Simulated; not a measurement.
# PdI2Cs2Os4, a composed functional: a self-consistent calculation at fixed positions

Program: an electronic-structure code (development build), plane waves with its own PAW datasets. The cell is a known structure type with other elements put in, then strained and with its atoms displaced. It was generated, and needn't be a real material.

## Input

Lengths are in Å, energies in eV and positions fractional. Keys for the starting density, mixing and convergence are left out.

```yaml
crystal:
  lattice:
    - [-3.996758, 4.009156, 4.280209]
    - [4.011604, -4.004913, 4.290118]
    - [3.976913, 3.985068, -4.276245]
  atoms:
    - { symbol: Pd, position: [0.012981, 0.015007, 0.010934] }
    - { symbol: I, position: [0.350552, 0.352242, 0.001689] }
    - { symbol: I, position: [0.634315, 0.64089, 0.979081] }
    - { symbol: Cs, position: [0.752779, 0.250722, 0.503573] }
    - { symbol: Cs, position: [0.239889, 0.745555, 0.485188] }
    - { symbol: Os, position: [0.197873, 0.201575, 0.396774] }
    - { symbol: Os, position: [0.196057, 0.786555, 0.992973] }
    - { symbol: Os, position: [0.795318, 0.789132, 0.593779] }
    - { symbol: Os, position: [0.799851, 0.207948, 0.008569] }
kpoints:
  mp_grid: { grid: [3, 3, 3], shift: [0.0, 0.5, 0.5] }
magnetization:
  spin_polarized: false
scf:
  occupations: { method: fermi_dirac, width: 0.0724 }
  lower_state_search: "off"
hamiltonian:
  pseudopotentials: { kind: paw }
  xc: { exchange: b88, correlation: pbe }
basis:
  ecutwfc: 420
```

## Result

- Free energy: -79117.2983 eV per cell, -8790.8109 eV per atom (its zero depends on the PAW datasets)
- Energy extrapolated to zero smearing: -79117.0669 eV per cell
- Valence electrons: 134
- k-points at the start of the run: 14
- Spin: not polarised

Electrons near each atom are the smooth valence density's integral over a sphere (radii in Å: Pd 1.40, I 1.40, Cs 1.40, Os 1.40). The spheres may overlap, only waves up to 11 Å⁻¹ are summed, and the values aren't ionic charges.

| Atom | Electrons |
|---|---|
| Pd 1 | 18.26 |
| I 2 | 15.07 |
| I 3 | 15.06 |
| Cs 4 | 6.71 |
| Cs 5 | 6.71 |
| Os 6 | 14.69 |
| Os 7 | 14.51 |
| Os 8 | 14.49 |
| Os 9 | 14.54 |

Long-wave Fourier components of the smooth valence density, as its integral over the cell times exp(-iG·r), in electrons:

| h k l | d, Å | Re | Im |
|---|---|---|---|
| 0 1 0 | 5.854 | 11.9 | -1.54 |
| 1 0 0 | 5.849 | 15.2 | -1.84 |
| 0 1 -1 | 5.843 | 16.4 | 0.41 |
| 1 0 -1 | 5.833 | 15.4 | 0.07 |
| 1 -1 0 | 5.665 | 35.8 | 0.68 |
| 0 0 1 | 5.637 | 36.4 | -0.57 |
| 1 1 -1 | 4.285 | 43.9 | -0.28 |
| 1 -1 1 | 3.997 | 10.7 | 1.53 |
| 1 -1 -1 | 3.994 | 8.78 | 0.80 |
| 0 2 -1 | 3.420 | 16.1 | -1.57 |
| 1 1 0 | 3.417 | 18.3 | -2.54 |
| 2 0 -1 | 3.415 | 17.5 | -1.58 |
| 1 1 -2 | 3.406 | 16.3 | 0.60 |
| 1 -2 0 | 3.307 | -10.8 | 1.40 |

This state isn't known to be the ground state.
